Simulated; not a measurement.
# LaSb, a composed functional: a self-consistent calculation at fixed positions

Program: an electronic-structure code (development build), plane waves with its own PAW datasets. The cell matches entry 1538267 of the Crystallography Open Database, at 1.002 times its volume per atom.

## Input

Lengths are in Å, energies in eV and positions fractional. Keys for the starting density, mixing and convergence are left out.

```yaml
crystal:
  lattice:
    - [0.0, 3.252999, 3.252999]
    - [3.252999, 0.0, 3.252999]
    - [3.252999, 3.252999, 0.0]
  atoms:
    - { symbol: La, position: [0.0, 0.0, 0.0] }
    - { symbol: Sb, position: [0.5, 0.5, 0.5] }
kpoints:
  mp_grid: { grid: [3, 3, 3], shift: [0, 0, 0] }
magnetization:
  spin_polarized: false
scf:
  occupations: { method: gaussian, width: 0.0242 }
hamiltonian:
  pseudopotentials: { kind: paw }
  xc: { preset: r2scan0, exx: 0.246 }
basis:
  ecutwfc: 500
```

## Result

The hybrid ran on the mesh above. Its free energy and density were then corrected to a 5×5×5 mesh, by adding the change that an r2SCAN run showed between the two meshes.

- Free energy: -12766.9081 eV per cell, -6383.4540 eV per atom (its zero depends on the PAW datasets)
- Valence electrons: 26
- k-points at the start of the run: 4
- Spin: not polarised

Electrons near each atom are the smooth valence density's integral over a sphere (radii in Å: La 1.40, Sb 1.40). The spheres may overlap, only waves up to 11 Å⁻¹ are summed, and the values aren't ionic charges.

| Atom | Electrons |
|---|---|
| La 1 | 8.07 |
| Sb 2 | 13.32 |

Long-wave Fourier components of the smooth valence density, as its integral over the cell times exp(-iG·r), in electrons:

| h k l | d, Å | Re | Im |
|---|---|---|---|
| 0 0 1 | 3.756 | -5.19 | 0.00 |
| 0 1 0 | 3.756 | -5.19 | 0.00 |
| 1 0 0 | 3.756 | -5.19 | 0.00 |
| 1 1 1 | 3.756 | -5.19 | 0.00 |
| 0 1 1 | 3.253 | 14.0 | 0.00 |
| 1 0 1 | 3.253 | 14.0 | 0.00 |
| 1 1 0 | 3.253 | 14.0 | 0.00 |
| 0 1 -1 | 2.300 | 9.04 | 0.00 |
| 1 0 -1 | 2.300 | 9.04 | 0.00 |
| 1 1 2 | 2.300 | 9.04 | 0.00 |
| 1 -1 0 | 2.300 | 9.04 | 0.00 |
| 1 2 1 | 2.300 | 9.04 | 0.00 |
| 2 1 1 | 2.300 | 9.04 | 0.00 |
| 0 1 2 | 1.962 | -4.27 | 0.00 |

This state isn't known to be the ground state.
